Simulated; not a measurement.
# Cl2Gd2C, PBE: a self-consistent calculation at fixed positions

Program: an electronic-structure code (development build), plane waves with its own PAW datasets. The cell is strained, with displaced atoms. It was generated, and needn't be a real material.

## Input

Lengths are in Å, energies in eV and positions fractional. Keys for the starting density, mixing and convergence are left out.

```yaml
crystal:
  lattice:
    - [1.95416, 3.292913, -0.029943]
    - [-1.961461, 3.297129, -0.048319]
    - [0.046191, -0.113575, 9.645862]
  atoms:
    - { symbol: Cl, position: [0.289114, 0.32677, 0.837214] }
    - { symbol: Cl, position: [0.654375, 0.690816, 0.176003] }
    - { symbol: Gd, position: [0.347279, 0.293037, 0.346521] }
    - { symbol: Gd, position: [0.68215, 0.661614, 0.645954] }
    - { symbol: C, position: [0.995149, 0.010804, 0.493954] }
kpoints:
  mp_grid: { grid: [5, 5, 2], shift: [0.0, 0.5, 0.5] }
magnetization:
  spin_polarized: false
scf:
  occupations: { method: fermi_dirac }
  lower_state_search: "off"
hamiltonian:
  pseudopotentials: { kind: paw }
  xc: pbe
basis:
  ecutwfc: 420
```

## Result

- Free energy: -21066.7964 eV per cell, -4213.3593 eV per atom (its zero depends on the PAW datasets)
- Energy extrapolated to zero smearing: -21065.9717 eV per cell
- Valence electrons: 54
- k-points at the start of the run: 25
- Spin: not polarised

Electrons near each atom are the smooth valence density's integral over a sphere (radii in Å: Cl 1.28, Gd 1.40, C 1.06). The spheres may overlap, only waves up to 11 Å⁻¹ are summed, and the values aren't ionic charges.

| Atom | Electrons |
|---|---|
| Cl 1 | 6.21 |
| Cl 2 | 6.26 |
| Gd 3 | 15.84 |
| Gd 4 | 15.77 |
| C 5 | 3.49 |

Long-wave Fourier components of the smooth valence density, as its integral over the cell times exp(-iG·r), in electrons:

| h k l | d, Å | Re | Im |
|---|---|---|---|
| 0 0 1 | 9.643 | -17.3 | -0.87 |
| 0 0 2 | 4.822 | -10.7 | 0.39 |
| 0 1 0 | 3.369 | -9.73 | -1.33 |
| 1 0 0 | 3.363 | -11.9 | 0.55 |
| 1 1 0 | 3.294 | -16.0 | -1.43 |
| 0 0 3 | 3.215 | 10.8 | 2.18 |
| 0 1 -1 | 3.201 | 11.2 | 2.99 |
| 1 0 -1 | 3.179 | 11.8 | -4.20 |
| 1 0 1 | 3.171 | -7.00 | 1.08 |
| 0 1 1 | 3.161 | -8.92 | -2.18 |
| 1 1 -1 | 3.140 | -6.47 | 0.46 |
| 1 1 1 | 3.095 | 11.9 | 1.01 |
| 0 1 -2 | 2.788 | -16.0 | -1.83 |
| 1 0 -2 | 2.764 | -14.2 | 0.88 |

This state isn't known to be the ground state.
